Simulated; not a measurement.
# Cr2O2Br2, PBE +U: a self-consistent calculation at fixed positions

Program: an electronic-structure code (development build), plane waves with its own PAW datasets. The cell matches entry 1534386 of the Crystallography Open Database, at 0.988 times its volume per atom.

## Input

Lengths are in Å, energies in eV and positions fractional. Keys for the starting density, mixing and convergence are left out.

```yaml
crystal:
  lattice:
    - [3.84797627, 0.0, 0.0]
    - [0.0, 3.21943032, 0.0]
    - [0.0, 0.0, 8.32748684]
  atoms:
    - { symbol: Cr, position: [0.25, 0.25, 0.102] }
    - { symbol: Cr, position: [0.75, 0.75, 0.898] }
    - { symbol: O, position: [0.25, 0.75, 0.965] }
    - { symbol: O, position: [0.75, 0.25, 0.035] }
    - { symbol: Br, position: [0.25, 0.75, 0.32] }
    - { symbol: Br, position: [0.75, 0.25, 0.68] }
kpoints:
  mp_grid: { grid: [5, 6, 2], shift: [0.0, 0.5, 0.0] }
magnetization:
  spin_polarized: true
scf:
  occupations: { method: fermi_dirac }
hamiltonian:
  pseudopotentials: { kind: paw }
  xc: pbe
  hubbard:
    projectors: all-electron-ortho-atomic
    sites: [{ species: Cr, l: d, u_eff: 5.53 }]
basis:
  ecutwfc: 420
```

## Result

- Free energy: -13453.6825 eV per cell, -2242.2804 eV per atom (its zero depends on the PAW datasets)
- Energy extrapolated to zero smearing: -13453.6824 eV per cell
- Valence electrons: 54
- k-points at the start of the run: 18
- Spin: collinear
- Total spin moment of the cell: about 6.0 μB

Electrons near each atom are the smooth valence density's integral over a sphere (radii in Å: Cr 1.40, O 0.95, Br 1.40). The spheres may overlap, only waves up to 11 Å⁻¹ are summed, and the values aren't ionic charges. The spin moments are the program's own, from other spheres that don't overlap.

| Atom | Electrons | Spin moment, μB |
|---|---|---|
| Cr 1 | 13.85 | 2.54 |
| Cr 2 | 13.85 | 2.54 |
| O 3 | 5.81 | -0.09 |
| O 4 | 5.81 | -0.09 |
| Br 5 | 6.21 | -0.06 |
| Br 6 | 6.21 | -0.06 |

Long-wave Fourier components of the smooth valence density, as its integral over the cell times exp(-iG·r), in electrons:

| h k l | d, Å | Re | Im |
|---|---|---|---|
| 0 0 1 | 8.328 | 26.9 | 0.00 |
| 0 0 2 | 4.164 | 9.87 | 0.00 |
| 1 0 1 | 3.493 | -16.5 | 0.00 |
| 1 0 -1 | 3.493 | 16.5 | 0.00 |
| 0 1 1 | 3.003 | -7.78 | 0.00 |
| 0 1 -1 | 3.003 | 7.78 | 0.00 |
| 1 0 2 | 2.826 | -9.62 | 0.00 |
| 1 0 -2 | 2.826 | 9.62 | 0.00 |
| 0 0 3 | 2.776 | 5.44 | 0.00 |
| 0 1 2 | 2.547 | -22.3 | 0.00 |
| 0 1 -2 | 2.547 | 22.3 | 0.00 |
| 1 1 0 | 2.469 | -4.74 | 0.00 |
| 1 -1 0 | 2.469 | 4.74 | 0.00 |
| 1 1 1 | 2.367 | -6.54 | 0.00 |

This state isn't known to be the ground state.
